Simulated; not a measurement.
# GdW, a composed functional: a self-consistent calculation at fixed positions

Program: an electronic-structure code (development build), plane waves with its own PAW datasets. The cell is a known structure type with other elements put in, at an estimated volume. It was generated, and needn't be a real material.

## Input

Lengths are in Å, energies in eV and positions fractional. Keys for the starting density, mixing and convergence are left out.

```yaml
crystal:
  lattice:
    - [0.0, 2.84453309, 2.84453309]
    - [2.84453309, 0.0, 2.84453309]
    - [2.84453309, 2.84453309, 0.0]
  atoms:
    - { symbol: Gd, position: [0.0, 0.0, 0.0], spin: 7.0 }
    - { symbol: W, position: [0.5, 0.5, 0.5], spin: 1.0 }
kpoints:
  mp_grid: { grid: [3, 3, 3], shift: [0, 0, 0] }
magnetization:
  spin_polarized: true
scf:
  occupations: { method: methfessel_paxton, width: 0.016 }
  lower_state_search: full
hamiltonian:
  pseudopotentials: { kind: paw }
  xc: { exchange: pbesol, correlation: pbesol, exx: { coeff: 0.125 } }
basis:
  ecutwfc: 420
```

## Result

The hybrid ran on the mesh above. Its free energy and density were then corrected to a 6×6×6 mesh, by adding the change that a PBEsol run showed between the two meshes.

- Free energy: -19512.5272 eV per cell, -9756.2636 eV per atom (its zero depends on the PAW datasets)
- Valence electrons: 32
- Spin: collinear
- Total spin moment of the cell: about 6.8 μB

Electrons near each atom are the smooth valence density's integral over a sphere (radii in Å: Gd 1.40, W 1.40). The spheres may overlap, only waves up to 11 Å⁻¹ are summed, and the values aren't ionic charges. The spin moments are the program's own, from other spheres that don't overlap.

| Atom | Electrons | Spin moment, μB |
|---|---|---|
| Gd 1 | 16.12 | 6.99 |
| W 2 | 12.40 | -0.21 |

Long-wave Fourier components of the smooth valence density, as its integral over the cell times exp(-iG·r), in electrons:

| h k l | d, Å | Re | Im |
|---|---|---|---|
| 0 0 1 | 3.285 | 3.19 | 0.00 |
| 0 1 0 | 3.285 | 3.19 | 0.00 |
| 1 0 0 | 3.285 | 3.19 | 0.00 |
| 1 1 1 | 3.285 | 3.19 | 0.00 |
| 0 1 1 | 2.845 | 16.7 | 0.00 |
| 1 0 1 | 2.845 | 16.7 | 0.00 |
| 1 1 0 | 2.845 | 16.8 | 0.00 |
| 1 2 1 | 2.011 | 10.5 | 0.00 |
| 2 1 1 | 2.011 | 10.5 | 0.00 |
| 0 1 -1 | 2.011 | 10.5 | 0.00 |
| 1 0 -1 | 2.011 | 10.5 | 0.00 |
| 1 1 2 | 2.011 | 10.5 | 0.00 |
| 1 -1 0 | 2.011 | 10.5 | 0.00 |
| 0 1 2 | 1.715 | 2.14 | 0.00 |

This state isn't known to be the ground state.
